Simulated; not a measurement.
# Sm2Ni10, PBE: a self-consistent calculation at fixed positions

Program: an electronic-structure code (development build), plane waves with its own PAW datasets. The cell matches entry 1538971 of the Crystallography Open Database, at 0.982 times its volume per atom.

## Input

Lengths are in Å, energies in eV and positions fractional. Keys for the starting density, mixing and convergence are left out.

```yaml
crystal:
  lattice:
    - [2.4484599, 4.24085581, 0.0]
    - [7.34537969, -4.24085581, 0.0]
    - [0.0, 0.0, 3.95650442]
  atoms:
    - { symbol: Sm, position: [0.0, 0.0, 0.0] }
    - { symbol: Sm, position: [0.5, 0.5, 0.0] }
    - { symbol: Ni, position: [0.0, 0.3333, 0.0] }
    - { symbol: Ni, position: [0.5, 0.8333, 0.0] }
    - { symbol: Ni, position: [0.49995, 0.16665, 0.0] }
    - { symbol: Ni, position: [0.99995, 0.66665, 0.0] }
    - { symbol: Ni, position: [0.25, 0.25, 0.5] }
    - { symbol: Ni, position: [0.75, 0.75, 0.5] }
    - { symbol: Ni, position: [0.0, 0.5, 0.5] }
    - { symbol: Ni, position: [0.5, 0.0, 0.5] }
    - { symbol: Ni, position: [0.25, 0.75, 0.5] }
    - { symbol: Ni, position: [0.75, 0.25, 0.5] }
kpoints:
  mp_grid: { grid: [4, 2, 5], shift: [0.0, 0.5, 0.0] }
magnetization:
  spin_polarized: true
scf:
  occupations: { method: methfessel_paxton, width: 0.1327 }
hamiltonian:
  pseudopotentials: { kind: paw }
  xc: pbe
basis:
  ecutwfc: 420
```

## Result

- Free energy: -74888.6332 eV per cell, -6240.7194 eV per atom (its zero depends on the PAW datasets)
- Energy extrapolated to zero smearing: -74888.6286 eV per cell
- Valence electrons: 212
- k-points at the start of the run: 20 (the crystal's symmetry wasn't imposed)
- Spin: collinear

Electrons near each atom are the smooth valence density's integral over a sphere (radii in Å: Sm 1.40, Ni 1.38). The spheres may overlap, only waves up to 11 Å⁻¹ are summed, and the values aren't ionic charges. The spin moments are the program's own, from other spheres that don't overlap.

| Atom | Electrons | Spin moment, μB |
|---|---|---|
| Sm 1 | 13.84 | 5.37 |
| Sm 2 | 13.84 | 5.36 |
| Ni 3 | 17.91 | -0.44 |
| Ni 4 | 17.91 | -0.44 |
| Ni 5 | 17.91 | -0.44 |
| Ni 6 | 17.91 | -0.44 |
| Ni 7 | 17.92 | -0.45 |
| Ni 8 | 17.92 | -0.45 |
| Ni 9 | 17.91 | -0.47 |
| Ni 10 | 17.91 | -0.47 |
| Ni 11 | 17.91 | -0.45 |
| Ni 12 | 17.91 | -0.45 |

Long-wave Fourier components of the smooth valence density, as its integral over the cell times exp(-iG·r), in electrons:

| h k l | d, Å | Re | Im |
|---|---|---|---|
| 1 1 0 | 4.241 | -39.3 | -0.01 |
| 0 2 0 | 4.241 | -39.3 | -0.01 |
| 1 -1 0 | 4.241 | -39.2 | 0.00 |
| 0 0 1 | 3.957 | -8.45 | 0.00 |
| 1 1 1 | 2.893 | 16.8 | -0.01 |
| 1 1 -1 | 2.893 | 16.8 | -0.01 |
| 0 2 1 | 2.893 | 16.8 | -0.01 |
| 0 2 -1 | 2.893 | 16.8 | -0.01 |
| 1 -1 1 | 2.893 | 16.8 | 0.00 |
| 1 -1 -1 | 2.893 | 16.8 | 0.00 |
| 1 3 0 | 2.449 | 37.9 | 0.03 |
| 2 0 0 | 2.449 | 38.0 | 0.02 |
| 1 -3 0 | 2.449 | 37.9 | -0.02 |
| 2 2 0 | 2.120 | 54.9 | -0.01 |

This state isn't known to be the ground state. An open f shell has many self-consistent states, and a run often ends in a higher one.
